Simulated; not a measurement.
# Sr3Cr2O7, a composed functional: a self-consistent calculation at fixed positions

Program: an electronic-structure code (development build), plane waves with its own PAW datasets. The cell is a crystal's, with a point defect. It was generated, and needn't be a real material.

## Input

Lengths are in Å, energies in eV and positions fractional. Keys for the starting density, mixing and convergence are left out.

```yaml
crystal:
  lattice:
    - [2.79998, 4.781598, -0.013118]
    - [-2.771039, 4.764889, -0.011742]
    - [-0.011314, -3.199556, 6.707706]
  atoms:
    - { symbol: Sr, position: [0.007275, 0.993309, 0.003325] }
    - { symbol: Sr, position: [0.216292, 0.19403, 0.609793] }
    - { symbol: Sr, position: [0.797043, 0.80103, 0.386859] }
    - { symbol: Cr, position: [0.413975, 0.411436, 0.222976] }
    - { symbol: Cr, position: [0.589919, 0.589567, 0.785784] }
    - { symbol: O, position: [0.329492, 0.316956, 0.973833] }
    - { symbol: O, position: [0.67457, 0.671589, 0.030046] }
    - { symbol: O, position: [0.733404, 0.735785, 0.696059] }
    - { symbol: O, position: [0.227688, 0.733552, 0.686665] }
    - { symbol: O, position: [0.259754, 0.771565, 0.305273] }
    - { symbol: O, position: [0.769968, 0.273467, 0.304514] }
    - { symbol: O, position: [0.256133, 0.263978, 0.300695] }
kpoints:
  mp_grid: { grid: [4, 4, 3], shift: [0.0, 0.0, 0.5] }
magnetization:
  spin_polarized: false
scf:
  occupations: { method: fermi_dirac }
  lower_state_search: "off"
hamiltonian:
  pseudopotentials: { kind: paw }
  xc:
    exchange: { pbe: { weight: 1.0, kappa: 0.598, mu: 0.2501 } }
    correlation: lda
basis:
  ecutwfc: 420
```

## Result

- Free energy: -21663.2789 eV per cell, -1805.2732 eV per atom (its zero depends on the PAW datasets)
- Energy extrapolated to zero smearing: -21663.0984 eV per cell
- Valence electrons: 100
- k-points at the start of the run: 26
- Spin: not polarised

Electrons near each atom are the smooth valence density's integral over a sphere (radii in Å: Sr 1.40, Cr 1.40, O 0.95). The spheres may overlap, only waves up to 11 Å⁻¹ are summed, and the values aren't ionic charges.

| Atom | Electrons |
|---|---|
| Sr 1 | 8.03 |
| Sr 2 | 8.08 |
| Sr 3 | 8.06 |
| Cr 4 | 16.11 |
| Cr 5 | 15.29 |
| O 6 | 5.73 |
| O 7 | 5.76 |
| O 8 | 5.69 |
| O 9 | 5.73 |
| O 10 | 5.77 |
| O 11 | 5.77 |
| O 12 | 5.70 |

Long-wave Fourier components of the smooth valence density, as its integral over the cell times exp(-iG·r), in electrons:

| h k l | d, Å | Re | Im |
|---|---|---|---|
| 0 0 1 | 6.699 | 2.07 | -6.03 |
| 1 0 0 | 4.688 | -13.9 | -5.57 |
| 0 1 0 | 4.665 | -14.4 | 5.59 |
| 1 1 -1 | 4.649 | -12.4 | 4.98 |
| 1 0 -1 | 4.354 | 2.26 | 2.57 |
| 0 1 -1 | 4.334 | 12.4 | -1.43 |
| 1 1 0 | 4.303 | 4.30 | -1.64 |
| 1 0 1 | 3.475 | -11.7 | 1.89 |
| 1 1 -2 | 3.470 | -12.4 | -2.29 |
| 0 1 1 | 3.467 | -20.4 | -1.90 |
| 0 0 2 | 3.350 | -20.8 | 3.17 |
| 1 0 -2 | 3.093 | 23.5 | 3.44 |
| 0 1 -2 | 3.085 | 18.3 | -2.47 |
| 1 1 1 | 3.067 | 22.3 | -4.85 |

This state isn't known to be the ground state.
